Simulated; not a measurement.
# Mn4Zn4Pd4, a composed functional +U: a self-consistent calculation at fixed positions

Program: an electronic-structure code (development build), plane waves with its own PAW datasets. The cell is a known structure type with other elements put in, at an estimated volume. It was generated, and needn't be a real material.

## Input

Lengths are in Å, energies in eV and positions fractional. Keys for the starting density, mixing and convergence are left out.

```yaml
crystal:
  lattice:
    - [6.71273, 0.0, 0.0]
    - [0.0, 3.904869, 0.0]
    - [0.0, 0.0, 7.827223]
  atoms:
    - { symbol: Mn, position: [0.03129, 0.25, 0.67482] }
    - { symbol: Mn, position: [0.46871, 0.75, 0.17482] }
    - { symbol: Mn, position: [0.53129, 0.25, 0.82518] }
    - { symbol: Mn, position: [0.96871, 0.75, 0.32518] }
    - { symbol: Zn, position: [0.1393, 0.25, 0.0612] }
    - { symbol: Zn, position: [0.3607, 0.75, 0.5612] }
    - { symbol: Zn, position: [0.6393, 0.25, 0.4388] }
    - { symbol: Zn, position: [0.8607, 0.75, 0.9388] }
    - { symbol: Pd, position: [0.26713, 0.25, 0.37288] }
    - { symbol: Pd, position: [0.23287, 0.75, 0.87288] }
    - { symbol: Pd, position: [0.76713, 0.25, 0.12712] }
    - { symbol: Pd, position: [0.73287, 0.75, 0.62712] }
kpoints:
  mp_grid: { grid: [3, 5, 3], shift: [0.0, 0.0, 0.5] }
magnetization:
  spin_polarized: false
scf:
  occupations: { method: fermi_dirac, width: 0.0453 }
  lower_state_search: "off"
hamiltonian:
  pseudopotentials: { kind: paw }
  xc: { exchange: { slater: 0.54, b88: 0.46 }, correlation: pbe }
  hubbard:
    projectors: all-electron-ortho-atomic
    sites:
      - { species: Mn, l: d, u: 7.74, j: 0.67 }
      - { species: Pd, l: d, u: 3.96, j: 0.83 }
basis:
  ecutwfc: 420
```

## Result

- Free energy: -55997.5972 eV per cell, -4666.4664 eV per atom (its zero depends on the PAW datasets)
- Energy extrapolated to zero smearing: -55997.5841 eV per cell
- Valence electrons: 180
- k-points at the start of the run: 12
- Spin: not polarised

Electrons near each atom are the smooth valence density's integral over a sphere (radii in Å: Mn 1.40, Zn 1.40, Pd 1.40). The spheres may overlap, only waves up to 11 Å⁻¹ are summed, and the values aren't ionic charges.

| Atom | Electrons |
|---|---|
| Mn 1 | 14.01 |
| Mn 2 | 14.01 |
| Mn 3 | 14.01 |
| Mn 4 | 14.01 |
| Zn 5 | 11.33 |
| Zn 6 | 11.33 |
| Zn 7 | 11.33 |
| Zn 8 | 11.33 |
| Pd 9 | 17.43 |
| Pd 10 | 17.43 |
| Pd 11 | 17.43 |
| Pd 12 | 17.43 |

Eigenvalues of the Hubbard occupation matrices (for one spin):

- Mn 1 3d: 0.02 0.03 0.94 0.96 0.96
- Mn 2 3d: 0.02 0.03 0.94 0.96 0.96
- Mn 3 3d: 0.02 0.03 0.94 0.96 0.96
- Mn 4 3d: 0.02 0.03 0.94 0.96 0.96
- Pd 9 4d: 0.96 0.96 0.97 0.97 0.97
- Pd 10 4d: 0.96 0.96 0.97 0.97 0.97
- Pd 11 4d: 0.96 0.96 0.97 0.97 0.97
- Pd 12 4d: 0.96 0.96 0.97 0.97 0.97

Long-wave Fourier components of the smooth valence density, as its integral over the cell times exp(-iG·r), in electrons:

| h k l | d, Å | Re | Im |
|---|---|---|---|
| 1 0 1 | 5.096 | 6.10 | 0.00 |
| 1 0 -1 | 5.096 | 6.10 | 0.00 |
| 0 0 2 | 3.914 | -1.86 | 0.00 |
| 0 1 1 | 3.494 | -10.7 | 0.00 |
| 0 1 -1 | 3.494 | 10.7 | 0.00 |
| 1 0 2 | 3.381 | 24.5 | 0.00 |
| 1 0 -2 | 3.381 | -24.5 | 0.00 |
| 2 0 0 | 3.356 | -15.0 | 0.00 |
| 1 1 1 | 3.099 | 12.6 | 0.00 |
| 1 1 -1 | 3.099 | 12.6 | 0.00 |
| 1 -1 1 | 3.099 | -12.6 | 0.00 |
| 1 -1 -1 | 3.099 | -12.6 | 0.00 |
| 2 0 1 | 3.085 | 9.20 | 0.00 |
| 2 0 -1 | 3.085 | -9.20 | 0.00 |

This state isn't known to be the ground state.
